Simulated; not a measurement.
# Pd2C2La, B3LYP: a self-consistent calculation at fixed positions

Program: an electronic-structure code (development build), plane waves with its own PAW datasets. The cell is a known structure type with other elements put in, at an estimated volume. It was generated, and needn't be a real material.

## Input

Lengths are in Å, energies in eV and positions fractional. Keys for the starting density, mixing and convergence are left out.

```yaml
crystal:
  lattice:
    - [0.0, 4.0578303, 0.0]
    - [4.0578303, 0.0, 0.0]
    - [2.02891515, 2.02891515, -4.69414861]
  atoms:
    - { symbol: Pd, position: [0.75, 0.25, 0.5], spin: 1.0 }
    - { symbol: Pd, position: [0.25, 0.75, 0.5], spin: 1.0 }
    - { symbol: C, position: [0.375, 0.375, 0.25] }
    - { symbol: C, position: [0.625, 0.625, 0.75] }
    - { symbol: La, position: [0.0, 0.0, 0.0] }
kpoints:
  mp_grid: { grid: [5, 5, 4], shift: [0, 0, 0] }
magnetization:
  spin_polarized: true
scf:
  occupations: { method: fermi_dirac }
hamiltonian:
  pseudopotentials: { kind: paw }
  xc: b3lyp
basis:
  ecutwfc: 420
```

## Result

- Free energy: -20736.5516 eV per cell, -4147.3103 eV per atom (its zero depends on the PAW datasets)
- Energy extrapolated to zero smearing: -20736.5312 eV per cell
- Valence electrons: 55
- k-points at the start of the run: 33
- Spin: collinear, with every site's spin moment under 0.01 μB

Electrons near each atom are the smooth valence density's integral over a sphere (radii in Å: Pd 1.40, C 1.06, La 1.40). The spheres may overlap, only waves up to 11 Å⁻¹ are summed, and the values aren't ionic charges.

| Atom | Electrons |
|---|---|
| Pd 1 | 17.49 |
| Pd 2 | 17.49 |
| C 3 | 3.36 |
| C 4 | 3.36 |
| La 5 | 8.16 |

Long-wave Fourier components of the smooth valence density, as its integral over the cell times exp(-iG·r), in electrons:

| h k l | d, Å | Re | Im |
|---|---|---|---|
| 0 0 1 | 4.694 | -22.9 | 0.00 |
| 0 1 0 | 3.725 | 1.44 | 0.00 |
| 0 1 1 | 3.725 | 1.44 | 0.00 |
| 1 0 0 | 3.725 | 1.44 | 0.00 |
| 1 0 1 | 3.725 | 1.44 | 0.00 |
| 1 1 1 | 2.869 | -14.6 | 0.00 |
| 1 -1 0 | 2.869 | -14.6 | 0.00 |
| 0 1 2 | 2.478 | 5.14 | 0.00 |
| 0 1 -1 | 2.478 | 5.14 | 0.00 |
| 1 0 2 | 2.478 | 5.14 | 0.00 |
| 1 0 -1 | 2.478 | 5.14 | 0.00 |
| 1 1 0 | 2.448 | 22.0 | 0.00 |
| 1 1 2 | 2.448 | 22.0 | 0.00 |
| 1 -1 1 | 2.448 | 22.0 | 0.00 |

This state isn't known to be the ground state.
